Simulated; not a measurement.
# N2Nb2Cr2, ωPBEh: a self-consistent calculation at fixed positions

Program: an electronic-structure code (development build), plane waves with its own PAW datasets. The cell is strained, with displaced atoms. It was generated, and needn't be a real material.

## Input

Lengths are in Å, energies in eV and positions fractional. Keys for the starting density, mixing and convergence are left out.

```yaml
crystal:
  lattice:
    - [3.073413, 0.001274, 0.005651]
    - [0.001274, 3.089646, -0.006335]
    - [0.013752, -0.015418, 7.55114]
  atoms:
    - { symbol: "N", position: [0.031059, 0.47455, 0.34805] }
    - { symbol: "N", position: [0.498732, 0.983711, 0.644415] }
    - { symbol: Nb, position: [0.012819, 0.517659, 0.670211], spin: 1.0 }
    - { symbol: Nb, position: [0.463678, 0.012002, 0.338316], spin: 1.0 }
    - { symbol: Cr, position: [0.012931, 0.504725, 0.097411], spin: 3.0 }
    - { symbol: Cr, position: [0.478184, 0.987608, 0.926463], spin: 3.0 }
kpoints:
  mp_grid: { grid: [6, 6, 3], shift: [0, 0, 0] }
magnetization:
  spin_polarized: true
scf:
  occupations: { method: fermi_dirac }
hamiltonian:
  pseudopotentials: { kind: paw }
  xc: wpbeh
basis:
  ecutwfc: 420
```

## Result

- Free energy: -16631.8202 eV per cell, -2771.9700 eV per atom (its zero depends on the PAW datasets)
- Energy extrapolated to zero smearing: -16631.7866 eV per cell
- Valence electrons: 64
- k-points at the start of the run: 56
- Spin: collinear
- Total spin moment of the cell: about 0.3 μB

Electrons near each atom are the smooth valence density's integral over a sphere (radii in Å: N 1.02, Nb 1.40, Cr 1.40). The spheres may overlap, only waves up to 11 Å⁻¹ are summed, and the values aren't ionic charges. The spin moments are the program's own, from other spheres that don't overlap.

| Atom | Electrons | Spin moment, μB |
|---|---|---|
| N 1 | 5.20 | -0.01 |
| N 2 | 5.08 | 0.01 |
| Nb 3 | 11.53 | -0.33 |
| Nb 4 | 11.74 | 0.30 |
| Cr 5 | 13.89 | -1.95 |
| Cr 6 | 13.56 | 2.33 |

Long-wave Fourier components of the smooth valence density, as the integral over the cell of the density times exp(-iG·r), in electrons:

| h k l | d, Å | Re | Im |
|---|---|---|---|
| 0 0 1 | 7.551 | 5.14 | -1.51 |
| 0 0 2 | 3.776 | -0.41 | -1.20 |
| 0 1 0 | 3.090 | 0.04 | 1.08 |
| 1 0 0 | 3.073 | 0.14 | -4.97 |
| 0 1 -1 | 2.864 | 2.12 | -2.56 |
| 0 1 1 | 2.855 | -1.70 | 4.31 |
| 1 0 1 | 2.850 | -1.42 | -3.81 |
| 1 0 -1 | 2.843 | 0.94 | 3.18 |
| 0 0 3 | 2.517 | 15.4 | -0.31 |
| 0 1 -2 | 2.396 | 1.49 | -16.7 |
| 1 0 2 | 2.388 | -1.34 | -16.8 |
| 0 1 2 | 2.386 | 4.00 | 17.4 |
| 1 0 -2 | 2.379 | -4.20 | 16.8 |
| 1 1 0 | 2.180 | -27.4 | -0.74 |

This state isn't known to be the ground state. A hybrid can settle in a wrong state on a partly filled d or f shell, so these values are doubtful.
